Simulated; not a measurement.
# Nd2Sn6Ge, a composed functional +U: a self-consistent calculation at fixed positions

Program: an electronic-structure code (development build), plane waves with its own PAW datasets. The cell is a crystal's, with a point defect. It was generated, and needn't be a real material.

## Input

Lengths are in Å, energies in eV and positions fractional. Keys for the starting density, mixing and convergence are left out.

```yaml
crystal:
  lattice:
    - [4.733815, -0.133068, -4.760307]
    - [-0.083122, 4.791407, 0.049946]
    - [4.812901, -0.033177, 4.839393]
  atoms:
    - { symbol: Nd, position: [0.99315, 0.973366, 0.016371] }
    - { symbol: Nd, position: [0.498323, 0.987429, 0.473262] }
    - { symbol: Sn, position: [0.255325, 0.480178, 0.7469] }
    - { symbol: Sn, position: [0.753973, 0.461709, 0.231067] }
    - { symbol: Sn, position: [0.011758, 0.024802, 0.510139] }
    - { symbol: Sn, position: [0.511188, 0.038898, 0.026567] }
    - { symbol: Sn, position: [0.233608, 0.512735, 0.263088] }
    - { symbol: Sn, position: [0.773704, 0.503221, 0.75561] }
    - { symbol: Ge, position: [0.524003, 0.593606, 0.012114] }
kpoints:
  mp_grid: { grid: [3, 4, 3], shift: [0.5, 0.0, 0.5] }
magnetization:
  spin_polarized: false
scf:
  occupations: { method: fermi_dirac }
hamiltonian:
  pseudopotentials: { kind: paw }
  xc: { exchange: { b88: 0.53, rpbe: 0.47 }, correlation: pbesol }
  hubbard:
    projectors: all-electron-ortho-atomic
    sites: [{ species: Nd, l: f, u_eff: 2.09 }]
basis:
  ecutwfc: 420
```

## Result

- Free energy: -55313.1420 eV per cell, -6145.9047 eV per atom (its zero depends on the PAW datasets)
- Energy extrapolated to zero smearing: -55312.9998 eV per cell
- Valence electrons: 126
- k-points at the start of the run: 19
- Spin: not polarised

Electrons near each atom are the smooth valence density's integral over a sphere (radii in Å: Nd 1.40, Sn 1.40, Ge 1.40). The spheres may overlap, only waves up to 11 Å⁻¹ are summed, and the values aren't ionic charges.

| Atom | Electrons |
|---|---|
| Nd 1 | 11.61 |
| Nd 2 | 11.60 |
| Sn 3 | 12.32 |
| Sn 4 | 12.56 |
| Sn 5 | 12.24 |
| Sn 6 | 12.75 |
| Sn 7 | 12.35 |
| Sn 8 | 12.37 |
| Ge 9 | 14.02 |

Eigenvalues of the Hubbard occupation matrices (for one spin):

- Nd 1 4f: 0.01 0.01 0.01 0.02 0.04 0.78 0.90
- Nd 2 4f: 0.01 0.01 0.01 0.01 0.04 0.79 0.90

Long-wave Fourier components of the smooth valence density, as its integral over the cell times exp(-iG·r), in electrons:

| h k l | d, Å | Re | Im |
|---|---|---|---|
| 0 0 1 | 6.825 | 13.4 | -5.32 |
| 1 0 0 | 6.709 | -9.66 | 2.19 |
| 1 0 -1 | 4.798 | -14.1 | 2.76 |
| 0 1 0 | 4.788 | -12.0 | 1.76 |
| 1 0 1 | 4.771 | -13.2 | 10.6 |
| 1 -1 0 | 3.973 | 5.99 | 3.39 |
| 0 1 -1 | 3.938 | -9.88 | 8.71 |
| 0 1 1 | 3.902 | -10.0 | 2.76 |
| 1 1 0 | 3.827 | 7.54 | -5.21 |
| 1 -1 1 | 3.440 | 6.62 | 4.59 |
| 1 -1 -1 | 3.426 | 6.10 | -7.72 |
| 0 0 2 | 3.412 | 6.59 | -5.07 |
| 2 0 0 | 3.355 | 7.22 | -2.93 |
| 1 1 -1 | 3.354 | 4.97 | -0.09 |

This state isn't known to be the ground state.
